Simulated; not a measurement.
# O6PtNa2H6, r2SCAN: a self-consistent calculation at fixed positions

Program: an electronic-structure code (development build), plane waves with its own PAW datasets. The cell matches entry 1524013 of the Crystallography Open Database, at 1.015 times its volume per atom.

## Input

Lengths are in Å, energies in eV and positions fractional. Keys for the starting density, mixing and convergence are left out.

```yaml
crystal:
  lattice:
    - [2.929958, 5.074831, 0.0]
    - [-2.929958, 5.074831, 0.0]
    - [0.0, 0.0, 4.778579]
  atoms:
    - { symbol: O, position: [0.296, 0.727, 0.256] }
    - { symbol: O, position: [0.977, 0.296, 0.256] }
    - { symbol: O, position: [0.727, 0.977, 0.256] }
    - { symbol: O, position: [0.704, 0.273, 0.744] }
    - { symbol: O, position: [0.023, 0.704, 0.744] }
    - { symbol: O, position: [0.273, 0.023, 0.744] }
    - { symbol: Pt, position: [0.0, 0.0, 0.0] }
    - { symbol: Na, position: [0.3333, 0.3334, 0.0] }
    - { symbol: Na, position: [0.6667, 0.6666, 0.0] }
    - { symbol: H, position: [0.346, 0.803, 0.404] }
    - { symbol: H, position: [0.851, 0.346, 0.404] }
    - { symbol: H, position: [0.803, 0.851, 0.404] }
    - { symbol: H, position: [0.654, 0.197, 0.596] }
    - { symbol: H, position: [0.149, 0.654, 0.596] }
    - { symbol: H, position: [0.197, 0.149, 0.596] }
kpoints:
  mp_grid: { grid: [4, 4, 4], shift: [0.0, 0.0, 0.0] }
magnetization:
  spin_polarized: false
scf:
  occupations: { method: fermi_dirac, width: 0.0842 }
  lower_state_search: "off"
hamiltonian:
  pseudopotentials: { kind: paw }
  xc: r2scan
basis:
  ecutwfc: 500
```

## Result

- Free energy: -19022.8047 eV per cell, -1268.1870 eV per atom (its zero depends on the PAW datasets)
- Energy extrapolated to zero smearing: -19022.8047 eV per cell
- Valence electrons: 78
- k-points at the start of the run: 36
- Spin: not polarised

Electrons near each atom are the smooth valence density's integral over a sphere (radii in Å: O 0.95, Pt 1.40, Na 1.40, H 0.66). The spheres may overlap, only waves up to 11 Å⁻¹ are summed, and the values aren't ionic charges.

| Atom | Electrons |
|---|---|
| O 1 | 5.86 |
| O 2 | 5.86 |
| O 3 | 5.86 |
| O 4 | 5.86 |
| O 5 | 5.86 |
| O 6 | 5.86 |
| Pt 7 | 17.10 |
| Na 8 | 8.36 |
| Na 9 | 8.36 |
| H 10 | 1.09 |
| H 11 | 1.09 |
| H 12 | 1.09 |
| H 13 | 1.09 |
| H 14 | 1.09 |
| H 15 | 1.09 |

Long-wave Fourier components of the smooth valence density, as its integral over the cell times exp(-iG·r), in electrons:

| h k l | d, Å | Re | Im |
|---|---|---|---|
| 0 1 0 | 5.075 | 13.5 | 0.00 |
| 1 0 0 | 5.075 | 13.5 | 0.00 |
| 1 1 0 | 5.075 | 13.5 | 0.00 |
| 0 0 1 | 4.779 | 25.0 | 0.00 |
| 0 1 1 | 3.479 | 6.61 | 0.00 |
| 0 1 -1 | 3.479 | 1.93 | 0.00 |
| 1 0 1 | 3.479 | 6.62 | 0.00 |
| 1 0 -1 | 3.479 | 1.93 | 0.00 |
| 1 1 1 | 3.479 | 1.93 | 0.00 |
| 1 1 -1 | 3.479 | 6.62 | 0.00 |
| 1 -1 0 | 2.930 | 10.7 | 0.00 |
| 1 2 0 | 2.930 | 10.7 | 0.00 |
| 2 1 0 | 2.930 | 10.7 | 0.00 |
| 0 2 0 | 2.537 | -5.05 | 0.00 |

This state isn't known to be the ground state.
